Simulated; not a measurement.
# FeNi3, PBE: a self-consistent calculation at fixed positions

Program: an electronic-structure code (development build), plane waves with its own PAW datasets. The cell matches entry 9013941 of the Crystallography Open Database, at 0.992 times its volume per atom.

## Input

Lengths are in Å, energies in eV and positions fractional. Keys for the starting density, mixing and convergence are left out.

```yaml
crystal:
  lattice:
    - [3.535504, 0.0, 0.0]
    - [0.0, 3.535504, 0.0]
    - [0.0, 0.0, 3.535504]
  atoms:
    - { symbol: Fe, position: [0.0, 0.0, 0.0] }
    - { symbol: Ni, position: [0.0, 0.5, 0.5] }
    - { symbol: Ni, position: [0.5, 0.0, 0.5] }
    - { symbol: Ni, position: [0.5, 0.5, 0.0] }
kpoints:
  mp_grid: { grid: [5, 5, 5], shift: [0.5, 0.5, 0.5] }
magnetization:
  spin_polarized: false
scf:
  occupations: { method: fermi_dirac }
  lower_state_search: "off"
hamiltonian:
  pseudopotentials: { kind: paw }
  xc: pbe
basis:
  ecutwfc: 420
```

## Result

- Free energy: -21999.0866 eV per cell, -5499.7716 eV per atom (its zero depends on the PAW datasets)
- Energy extrapolated to zero smearing: -21998.9271 eV per cell
- Valence electrons: 70
- k-points at the start of the run: 10
- Spin: not polarised

Electrons near each atom are the smooth valence density's integral over a sphere (radii in Å: Fe 1.40, Ni 1.38). The spheres may overlap, only waves up to 11 Å⁻¹ are summed, and the values aren't ionic charges.

| Atom | Electrons |
|---|---|
| Fe 1 | 15.97 |
| Ni 2 | 18.00 |
| Ni 3 | 18.00 |
| Ni 4 | 18.00 |

Long-wave Fourier components of the smooth valence density, as its integral over the cell times exp(-iG·r), in electrons:

| h k l | d, Å | Re | Im |
|---|---|---|---|
| 0 0 1 | 3.535 | -2.15 | 0.00 |
| 0 1 0 | 3.535 | -2.15 | 0.00 |
| 1 0 0 | 3.535 | -2.15 | 0.00 |
| 0 1 1 | 2.500 | -2.15 | 0.00 |
| 0 1 -1 | 2.500 | -2.15 | 0.00 |
| 1 0 1 | 2.500 | -2.15 | 0.00 |
| 1 0 -1 | 2.500 | -2.15 | 0.00 |
| 1 1 0 | 2.500 | -2.15 | 0.00 |
| 1 -1 0 | 2.500 | -2.15 | 0.00 |
| 1 1 1 | 2.041 | 40.3 | 0.00 |
| 1 1 -1 | 2.041 | 40.3 | 0.00 |
| 1 -1 1 | 2.041 | 40.3 | 0.00 |
| 1 -1 -1 | 2.041 | 40.3 | 0.00 |
| 0 0 2 | 1.768 | 35.4 | 0.00 |

This state isn't known to be the ground state.
